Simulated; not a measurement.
# Mg2S2, a composed functional: a self-consistent calculation at fixed positions

Program: an electronic-structure code (development build), plane waves with its own PAW datasets. The cell is strained, with displaced atoms. It was generated, and needn't be a real material.

## Input

Lengths are in Å, energies in eV and positions fractional. Keys for the starting density, mixing and convergence are left out.

```yaml
crystal:
  lattice:
    - [-2.522694, 0.006055, 2.520585]
    - [2.539483, -0.013786, 2.537373]
    - [-0.019841, 5.057473, -0.007732]
  atoms:
    - { symbol: Mg, position: [0.964596, 0.979882, 0.951829] }
    - { symbol: Mg, position: [0.548762, 0.515881, 0.455012] }
    - { symbol: S, position: [0.96036, 0.998622, 0.492277] }
    - { symbol: S, position: [0.538133, 0.515968, 0.987853] }
kpoints:
  mp_grid: { grid: [3, 3, 2], shift: [0, 0, 0] }
magnetization:
  spin_polarized: false
scf:
  occupations: { method: fermi_dirac, width: 0.0325 }
hamiltonian:
  pseudopotentials: { kind: paw }
  xc:
    exchange: pbe
    correlation: pbe
    exx: { coeff: 0.476, omega: 0.231 }
basis:
  ecutwfc: 420
```

## Result

The hybrid ran on the mesh above. Its free energy and density were then corrected to a 5×5×4 mesh, by adding the change that a PBE run showed between the two meshes.

- Free energy: -5660.7183 eV per cell, -1415.1796 eV per atom (its zero depends on the PAW datasets)
- Valence electrons: 32
- k-points at the start of the run: 10
- Spin: not polarised

Electrons near each atom are the smooth valence density's integral over a sphere (radii in Å: Mg 1.40, S 1.32). The spheres may overlap, only waves up to 11 Å⁻¹ are summed, and the values aren't ionic charges.

| Atom | Electrons |
|---|---|
| Mg 1 | 9.28 |
| Mg 2 | 9.28 |
| S 3 | 5.62 |
| S 4 | 5.62 |

Long-wave Fourier components of the smooth valence density, as its integral over the cell times exp(-iG·r), in electrons:

| h k l | d, Å | Re | Im |
|---|---|---|---|
| 0 0 1 | 5.057 | -0.06 | 0.29 |
| 0 1 0 | 3.590 | 0.00 | 2.14 |
| 1 0 0 | 3.566 | 0.16 | 5.77 |
| 0 1 -1 | 2.938 | 8.15 | -3.32 |
| 1 0 1 | 2.919 | 7.97 | 3.04 |
| 0 1 1 | 2.917 | 8.01 | 4.16 |
| 1 0 -1 | 2.910 | 7.76 | -4.22 |
| 1 -1 0 | 2.531 | 16.6 | -0.53 |
| 1 1 0 | 2.529 | 15.7 | -0.49 |
| 0 0 2 | 2.529 | 14.6 | 7.70 |
| 1 -1 1 | 2.271 | -0.42 | 1.48 |
| 1 1 -1 | 2.265 | 1.33 | 3.40 |
| 1 1 1 | 2.259 | -1.23 | 3.77 |
| 1 -1 -1 | 2.256 | 0.60 | 1.10 |

This state isn't known to be the ground state.
